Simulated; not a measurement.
# SrCoBa3, a composed functional: a self-consistent calculation at fixed positions

Program: an electronic-structure code (development build), plane waves with its own PAW datasets. The cell is a known structure type with other elements put in, at an estimated volume. It was generated, and needn't be a real material.

## Input

Lengths are in Å, energies in eV and positions fractional. Keys for the starting density, mixing and convergence are left out.

```yaml
crystal:
  lattice:
    - [5.245597, 0.0, 0.0]
    - [0.0, 5.245597, 0.0]
    - [0.0, 0.0, 5.245597]
  atoms:
    - { symbol: Sr, position: [0.0, 0.0, 0.0] }
    - { symbol: Co, position: [0.5, 0.5, 0.5] }
    - { symbol: Ba, position: [0.5, 0.5, 0.0] }
    - { symbol: Ba, position: [0.0, 0.5, 0.5] }
    - { symbol: Ba, position: [0.5, 0.0, 0.5] }
kpoints:
  mp_grid: { grid: [2, 2, 2], shift: [0, 0, 0] }
magnetization:
  spin_polarized: false
scf:
  occupations: { method: fermi_dirac }
hamiltonian:
  pseudopotentials: { kind: paw }
  xc: { exchange: pbesol, correlation: pbesol, exx: { coeff: 0.317 } }
basis:
  ecutwfc: 420
```

## Result

The hybrid ran on the mesh above. Its free energy and density were then corrected to a 4×4×4 mesh, by adding the change that a PBEsol run showed between the two meshes.

- Free energy: -26306.9609 eV per cell, -5261.3922 eV per atom (its zero depends on the PAW datasets)
- Valence electrons: 57
- k-points at the start of the run: 4
- Spin: not polarised

Electrons near each atom are the smooth valence density's integral over a sphere (radii in Å: Sr 1.40, Co 1.39, Ba 1.40). The spheres may overlap, only waves up to 11 Å⁻¹ are summed, and the values aren't ionic charges.

| Atom | Electrons |
|---|---|
| Sr 1 | 8.08 |
| Co 2 | 17.24 |
| Ba 3 | 7.61 |
| Ba 4 | 7.61 |
| Ba 5 | 7.61 |

Long-wave Fourier components of the smooth valence density, as its integral over the cell times exp(-iG·r), in electrons:

| h k l | d, Å | Re | Im |
|---|---|---|---|
| 0 0 1 | 5.246 | -14.9 | 0.00 |
| 0 1 0 | 5.246 | -14.9 | 0.00 |
| 1 0 0 | 5.246 | -14.9 | 0.00 |
| 0 1 1 | 3.709 | 15.0 | 0.00 |
| 0 1 -1 | 3.709 | 15.0 | 0.00 |
| 1 0 1 | 3.709 | 15.0 | 0.00 |
| 1 0 -1 | 3.709 | 15.0 | 0.00 |
| 1 1 0 | 3.709 | 15.0 | 0.00 |
| 1 -1 0 | 3.709 | 15.0 | 0.00 |
| 1 1 1 | 3.029 | 1.95 | 0.00 |
| 1 1 -1 | 3.029 | 1.95 | 0.00 |
| 1 -1 1 | 3.029 | 1.95 | 0.00 |
| 1 -1 -1 | 3.029 | 1.95 | 0.00 |
| 0 0 2 | 2.623 | 23.4 | 0.00 |

This state isn't known to be the ground state.
